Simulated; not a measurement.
# V4C2, RPBE: a self-consistent calculation at fixed positions

Program: an electronic-structure code (development build), plane waves with its own PAW datasets. The cell is a known structure type with other elements put in, at an estimated volume. It was generated, and needn't be a real material.

## Input

Lengths are in Å, energies in eV and positions fractional. Keys for the starting density, mixing and convergence are left out.

```yaml
crystal:
  lattice:
    - [-2.71585337, 2.71585337, 2.28520485]
    - [2.71585337, -2.71585337, 2.28520485]
    - [2.71585337, 2.71585337, -2.28520485]
  atoms:
    - { symbol: V, position: [0.6661, 0.1661, 0.8322] }
    - { symbol: V, position: [0.1661, 0.3339, 0.5] }
    - { symbol: V, position: [0.3339, 0.8339, 0.1678] }
    - { symbol: V, position: [0.8339, 0.6661, 0.5] }
    - { symbol: C, position: [0.25, 0.25, 0.0] }
    - { symbol: C, position: [0.75, 0.75, 0.0] }
kpoints:
  mp_grid: { grid: [5, 5, 5], shift: [0.0, 0.0, 0.0] }
magnetization:
  spin_polarized: false
scf:
  occupations: { method: fermi_dirac }
  lower_state_search: "off"
hamiltonian:
  pseudopotentials: { kind: paw }
  xc: rpbe
basis:
  ecutwfc: 420
```

## Result

- Free energy: -12172.7550 eV per cell, -2028.7925 eV per atom (its zero depends on the PAW datasets)
- Energy extrapolated to zero smearing: -12172.6880 eV per cell
- Valence electrons: 60
- k-points at the start of the run: 18
- Spin: not polarised

Electrons near each atom are the smooth valence density's integral over a sphere (radii in Å: V 1.40, C 1.06). The spheres may overlap, only waves up to 11 Å⁻¹ are summed, and the values aren't ionic charges.

| Atom | Electrons |
|---|---|
| V 1 | 12.44 |
| V 2 | 12.44 |
| V 3 | 12.44 |
| V 4 | 12.44 |
| C 5 | 3.64 |
| C 6 | 3.64 |

Long-wave Fourier components of the smooth valence density, as the integral over the cell of the density times exp(-iG·r), in electrons:

| h k l | d, Å | Re | Im |
|---|---|---|---|
| 0 0 1 | 3.841 | -4.27 | 0.00 |
| 1 -1 0 | 3.841 | -4.27 | 0.00 |
| 1 -1 1 | 2.716 | -11.1 | 0.00 |
| 1 -1 -1 | 2.716 | -11.1 | 0.00 |
| 1 1 -1 | 2.285 | 23.0 | 0.00 |
| 0 1 1 | 2.145 | 18.3 | 0.00 |
| 0 1 -2 | 2.145 | -18.3 | 0.00 |
| 1 0 1 | 2.145 | -18.3 | 0.00 |
| 1 0 -2 | 2.145 | 18.3 | 0.00 |
| 1 -2 0 | 2.145 | -18.3 | 0.00 |
| 1 -2 1 | 2.145 | 18.3 | 0.00 |
| 2 -1 0 | 2.145 | 18.3 | 0.00 |
| 2 -1 -1 | 2.145 | -18.3 | 0.00 |
| 0 2 -1 | 1.964 | -7.90 | 0.00 |

This state isn't known to be the ground state.
